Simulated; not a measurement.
# Cd2Sb4Se6Br4As, r2SCAN: a self-consistent calculation at fixed positions

Program: an electronic-structure code (development build), plane waves with its own PAW datasets. The cell is a crystal's, with a point defect. It was generated, and needn't be a real material.

## Input

Lengths are in Å, energies in eV and positions fractional. Keys for the starting density, mixing and convergence are left out.

```yaml
crystal:
  lattice:
    - [-0.005318, 4.00581, 0.004376]
    - [10.471934, -2.016772, 0.009017]
    - [-4.61, 1.997444, -10.645584]
  atoms:
    - { symbol: Cd, position: [0.3294, 0.158165, 0.453693] }
    - { symbol: Cd, position: [0.649152, 0.851409, 0.543116] }
    - { symbol: Sb, position: [0.052219, 0.306865, 0.212733] }
    - { symbol: Sb, position: [0.943869, 0.690629, 0.78822] }
    - { symbol: Sb, position: [0.696029, 0.321443, 0.906645] }
    - { symbol: Sb, position: [0.29322, 0.689748, 0.092364] }
    - { symbol: Se, position: [0.312788, 0.509122, 0.857518] }
    - { symbol: Se, position: [0.667136, 0.490749, 0.12953] }
    - { symbol: Se, position: [0.093153, 0.173536, 0.975773] }
    - { symbol: Se, position: [0.884834, 0.826405, 0.033658] }
    - { symbol: Se, position: [0.44812, 0.132494, 0.211632] }
    - { symbol: Se, position: [0.538104, 0.861822, 0.787654] }
    - { symbol: Br, position: [0.225674, 0.070267, 0.641613] }
    - { symbol: Br, position: [0.796949, 0.924079, 0.345319] }
    - { symbol: Br, position: [0.897358, 0.337049, 0.544442] }
    - { symbol: Br, position: [0.119024, 0.655971, 0.45533] }
    - { symbol: As, position: [0.532543, 0.463248, 0.367647] }
kpoints:
  mp_grid: { grid: [5, 2, 2], shift: [0.5, 0.0, 0.5] }
magnetization:
  spin_polarized: false
scf:
  occupations: { method: gaussian, width: 0.033 }
  lower_state_search: "off"
hamiltonian:
  pseudopotentials: { kind: paw }
  xc: r2scan
basis:
  ecutwfc: 500
```

## Result

- Free energy: -91442.8091 eV per cell, -5378.9888 eV per atom (its zero depends on the PAW datasets)
- Energy extrapolated to zero smearing: -91442.8063 eV per cell
- Valence electrons: 239
- k-points at the start of the run: 10
- Spin: not polarised

Electrons near each atom are the smooth valence density's integral over a sphere (radii in Å: Cd 1.40, Sb 1.40, Se 1.40, Br 1.40, As 1.40). The spheres may overlap, only waves up to 11 Å⁻¹ are summed, and the values aren't ionic charges.

| Atom | Electrons |
|---|---|
| Cd 1 | 18.64 |
| Cd 2 | 18.61 |
| Sb 3 | 13.08 |
| Sb 4 | 12.95 |
| Sb 5 | 12.94 |
| Sb 6 | 12.95 |
| Se 7 | 15.01 |
| Se 8 | 15.10 |
| Se 9 | 14.99 |
| Se 10 | 15.05 |
| Se 11 | 15.03 |
| Se 12 | 15.01 |
| Br 13 | 6.12 |
| Br 14 | 6.12 |
| Br 15 | 6.14 |
| Br 16 | 6.14 |
| As 17 | 13.91 |

Long-wave Fourier components of the smooth valence density, as its integral over the cell times exp(-iG·r), in electrons:

| h k l | d, Å | Re | Im |
|---|---|---|---|
| 0 0 1 | 10.643 | 21.2 | -11.4 |
| 0 1 0 | 9.604 | -5.06 | -3.27 |
| 0 1 -1 | 9.174 | 8.78 | -4.57 |
| 0 1 1 | 6.035 | -54.4 | 10.4 |
| 0 1 -2 | 5.719 | -2.86 | 13.7 |
| 0 0 2 | 5.321 | 19.1 | 11.4 |
| 0 2 -1 | 5.226 | 2.85 | 3.04 |
| 0 2 0 | 4.802 | -23.7 | 7.16 |
| 0 2 -2 | 4.587 | -19.7 | -10.8 |
| 0 1 2 | 4.025 | 28.8 | -14.1 |
| 1 -1 1 | 3.915 | -21.5 | -8.65 |
| 1 0 0 | 3.913 | -21.5 | 0.52 |
| 0 1 -3 | 3.865 | -28.9 | -12.3 |
| 0 2 1 | 3.841 | -24.1 | -9.49 |

This state isn't known to be the ground state.
